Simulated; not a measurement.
# S2Na2Rb2, LDA: a self-consistent calculation at fixed positions

Program: an electronic-structure code (development build), plane waves with its own PAW datasets. The cell is a known structure type with other elements put in, at an estimated volume. It was generated, and needn't be a real material.

## Input

Lengths are in Å, energies in eV and positions fractional. Keys for the starting density, mixing and convergence are left out.

```yaml
crystal:
  lattice:
    - [4.748429, 0.0, 0.0]
    - [0.0, 4.748429, 0.0]
    - [0.0, 0.0, 7.737742]
  atoms:
    - { symbol: S, position: [0.25, 0.25, 0.21] }
    - { symbol: S, position: [0.75, 0.75, 0.79] }
    - { symbol: Na, position: [0.75, 0.25, 0.0] }
    - { symbol: Na, position: [0.25, 0.75, 0.0] }
    - { symbol: Rb, position: [0.25, 0.25, 0.65] }
    - { symbol: Rb, position: [0.75, 0.75, 0.35] }
kpoints:
  mp_grid: { grid: [4, 4, 3], shift: [0.0, 0.0, 0.0] }
magnetization:
  spin_polarized: false
scf:
  occupations: { method: fermi_dirac, width: 0.0949 }
  lower_state_search: "off"
hamiltonian:
  pseudopotentials: { kind: paw }
  xc: lda
basis:
  ecutwfc: 420
```

## Result

- Free energy: -11020.4074 eV per cell, -1836.7346 eV per atom (its zero depends on the PAW datasets)
- Energy extrapolated to zero smearing: -11020.4073 eV per cell
- Valence electrons: 48
- k-points at the start of the run: 12
- Spin: not polarised

Electrons near each atom are the smooth valence density's integral over a sphere (radii in Å: S 1.32, Na 1.40, Rb 1.40). The spheres may overlap, only waves up to 11 Å⁻¹ are summed, and the values aren't ionic charges.

| Atom | Electrons |
|---|---|
| S 1 | 5.21 |
| S 2 | 5.21 |
| Na 3 | 8.32 |
| Na 4 | 8.32 |
| Rb 5 | 7.45 |
| Rb 6 | 7.45 |

Long-wave Fourier components of the smooth valence density, as the integral over the cell of the density times exp(-iG·r), in electrons:

| h k l | d, Å | Re | Im |
|---|---|---|---|
| 0 0 1 | 7.738 | 10.5 | 0.00 |
| 0 1 1 | 4.047 | 1.26 | 0.00 |
| 0 1 -1 | 4.047 | -1.26 | 0.00 |
| 1 0 1 | 4.047 | 1.26 | 0.00 |
| 1 0 -1 | 4.047 | -1.26 | 0.00 |
| 0 0 2 | 3.869 | 4.36 | 0.00 |
| 1 1 0 | 3.358 | -2.03 | 0.00 |
| 1 -1 0 | 3.358 | 2.03 | 0.00 |
| 1 1 1 | 3.080 | 17.2 | 0.00 |
| 1 1 -1 | 3.080 | 17.2 | 0.00 |
| 1 -1 1 | 3.080 | -17.2 | 0.00 |
| 1 -1 -1 | 3.080 | -17.2 | 0.00 |
| 0 1 2 | 2.999 | -10.5 | 0.00 |
| 0 1 -2 | 2.999 | 10.5 | 0.00 |

This state isn't known to be the ground state.
